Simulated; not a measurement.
# F2Ba2O2Cr, r2SCAN: a self-consistent calculation at fixed positions

Program: an electronic-structure code (development build), plane waves with its own PAW datasets. The cell is a known structure type with other elements put in, at an estimated volume. It was generated, and needn't be a real material.

## Input

Lengths are in Å, energies in eV and positions fractional. Keys for the starting density, mixing and convergence are left out.

```yaml
crystal:
  lattice:
    - [0.0, 4.06538992, 0.0]
    - [4.06538992, 0.0, 0.0]
    - [2.03269496, 2.03269496, -6.89671669]
  atoms:
    - { symbol: F, position: [0.75, 0.25, 0.5] }
    - { symbol: F, position: [0.25, 0.75, 0.5] }
    - { symbol: Ba, position: [0.3652, 0.3652, 0.2696] }
    - { symbol: Ba, position: [0.6348, 0.6348, 0.7304] }
    - { symbol: O, position: [0.5, 0.0, 0.0] }
    - { symbol: O, position: [0.0, 0.5, 0.0] }
    - { symbol: Cr, position: [0.0, 0.0, 0.0] }
kpoints:
  mp_grid: { grid: [5, 5, 3], shift: [0.5, 0.5, 0.0] }
magnetization:
  spin_polarized: false
scf:
  occupations: { method: fermi_dirac, width: 0.011 }
  lower_state_search: "off"
hamiltonian:
  pseudopotentials: { kind: paw }
  xc: r2scan
basis:
  ecutwfc: 500
```

## Result

- Free energy: -18076.7353 eV per cell, -2582.3908 eV per atom (its zero depends on the PAW datasets)
- Energy extrapolated to zero smearing: -18076.7330 eV per cell
- Valence electrons: 60
- k-points at the start of the run: 24
- Spin: not polarised

Electrons near each atom are the smooth valence density's integral over a sphere (radii in Å: F 0.96, Ba 1.40, O 0.95, Cr 1.40). The spheres may overlap, only waves up to 11 Å⁻¹ are summed, and the values aren't ionic charges.

| Atom | Electrons |
|---|---|
| F 1 | 6.76 |
| F 2 | 6.76 |
| Ba 3 | 7.44 |
| Ba 4 | 7.44 |
| O 5 | 5.68 |
| O 6 | 5.68 |
| Cr 7 | 13.50 |

Long-wave Fourier components of the smooth valence density, as its integral over the cell times exp(-iG·r), in electrons:

| h k l | d, Å | Re | Im |
|---|---|---|---|
| 0 0 1 | 6.897 | 8.77 | 0.00 |
| 0 1 0 | 3.900 | 3.96 | 0.00 |
| 0 1 1 | 3.900 | 3.96 | 0.00 |
| 1 0 0 | 3.900 | 3.96 | 0.00 |
| 1 0 1 | 3.900 | 3.96 | 0.00 |
| 0 0 2 | 3.448 | 23.2 | 0.00 |
| 0 1 2 | 3.046 | 15.2 | 0.00 |
| 0 1 -1 | 3.046 | 15.2 | 0.00 |
| 1 0 2 | 3.046 | 15.2 | 0.00 |
| 1 0 -1 | 3.046 | 15.2 | 0.00 |
| 1 1 1 | 2.875 | -4.11 | 0.00 |
| 1 -1 0 | 2.875 | -4.17 | 0.00 |
| 1 1 0 | 2.653 | 10.0 | 0.00 |
| 1 1 2 | 2.653 | 10.0 | 0.00 |

This state isn't known to be the ground state.
